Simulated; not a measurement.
# K2ReO6Mn, PBE +U: a self-consistent calculation at fixed positions

Program: an electronic-structure code (development build), plane waves with its own PAW datasets. The cell is a known structure type with other elements put in, at an estimated volume. It was generated, and needn't be a real material.

## Input

Lengths are in Å, energies in eV and positions fractional. Keys for the starting density, mixing and convergence are left out.

```yaml
crystal:
  lattice:
    - [0.0, 3.96414313, 3.96414313]
    - [3.96414313, 0.0, 3.96414313]
    - [3.96414313, 3.96414313, 0.0]
  atoms:
    - { symbol: K, position: [0.25, 0.25, 0.25], spin: 0.0 }
    - { symbol: K, position: [0.75, 0.75, 0.75], spin: 0.0 }
    - { symbol: Re, position: [0.0, 0.0, 0.0], spin: 2.0 }
    - { symbol: O, position: [0.7575, 0.2425, 0.2425], spin: 0.0 }
    - { symbol: O, position: [0.2425, 0.7575, 0.2425], spin: 0.0 }
    - { symbol: O, position: [0.2425, 0.7575, 0.7575], spin: 0.0 }
    - { symbol: O, position: [0.7575, 0.2425, 0.7575], spin: 0.0 }
    - { symbol: O, position: [0.2425, 0.2425, 0.7575], spin: 0.0 }
    - { symbol: O, position: [0.7575, 0.7575, 0.2425], spin: 0.0 }
    - { symbol: Mn, position: [0.5, 0.5, 0.5], spin: 4.5 }
kpoints:
  mp_grid: { grid: [4, 4, 4], shift: [0.0, 0.0, 0.0] }
magnetization:
  spin_polarized: true
  magnetic_field: 3.5
scf:
  occupations: { method: fermi_dirac, width: 0.0124 }
hamiltonian:
  pseudopotentials: { kind: paw }
  xc: pbe
  hubbard:
    projectors: all-electron-ortho-atomic
    sites:
      - { species: Mn, l: d, u: 5.64, j: 0.76 }
      - { species: Re, l: d, u: 3.17, j: 0.48 }
basis:
  ecutwfc: 420
```

## Result

- Free energy: -21243.5648 eV per cell, -2124.3565 eV per atom (its zero depends on the PAW datasets)
- Energy extrapolated to zero smearing: -21243.5643 eV per cell
- Valence electrons: 84
- k-points at the start of the run: 36 (the crystal's symmetry wasn't imposed)
- Spin: collinear
- Total spin moment of the cell: about 4.0 μB

Electrons near each atom are the smooth valence density's integral over a sphere (radii in Å: K 1.40, Re 1.40, O 0.95, Mn 1.40). The spheres may overlap, only waves up to 11 Å⁻¹ are summed, and the values aren't ionic charges. The spin moments are the program's own, from other spheres that don't overlap.

| Atom | Electrons | Spin moment, μB |
|---|---|---|
| K 1 | 7.93 | 0.00 |
| K 2 | 7.93 | 0.00 |
| Re 3 | 14.50 | 0.07 |
| O 4 | 5.69 | -0.06 |
| O 5 | 5.69 | -0.06 |
| O 6 | 5.69 | -0.06 |
| O 7 | 5.69 | -0.06 |
| O 8 | 5.70 | -0.01 |
| O 9 | 5.70 | -0.01 |
| Mn 10 | 14.54 | 3.63 |

Long-wave Fourier components of the smooth valence density, as its integral over the cell times exp(-iG·r), in electrons:

| h k l | d, Å | Re | Im |
|---|---|---|---|
| 0 0 1 | 4.577 | 0.17 | 0.00 |
| 0 1 0 | 4.577 | 0.17 | 0.00 |
| 1 0 0 | 4.577 | 0.17 | 0.00 |
| 1 1 1 | 4.577 | 0.17 | 0.00 |
| 0 1 1 | 3.964 | 19.4 | 0.00 |
| 1 0 1 | 3.964 | 19.4 | 0.00 |
| 1 1 0 | 3.964 | 19.4 | 0.00 |
| 1 -1 0 | 2.803 | 18.1 | 0.00 |
| 0 1 -1 | 2.803 | 18.1 | 0.00 |
| 1 0 -1 | 2.803 | 18.1 | 0.00 |
| 1 2 1 | 2.803 | 18.1 | 0.00 |
| 2 1 1 | 2.803 | 18.1 | 0.00 |
| 1 1 2 | 2.803 | 18.1 | 0.00 |
| 0 2 1 | 2.390 | -3.13 | 0.00 |

This state isn't known to be the ground state.
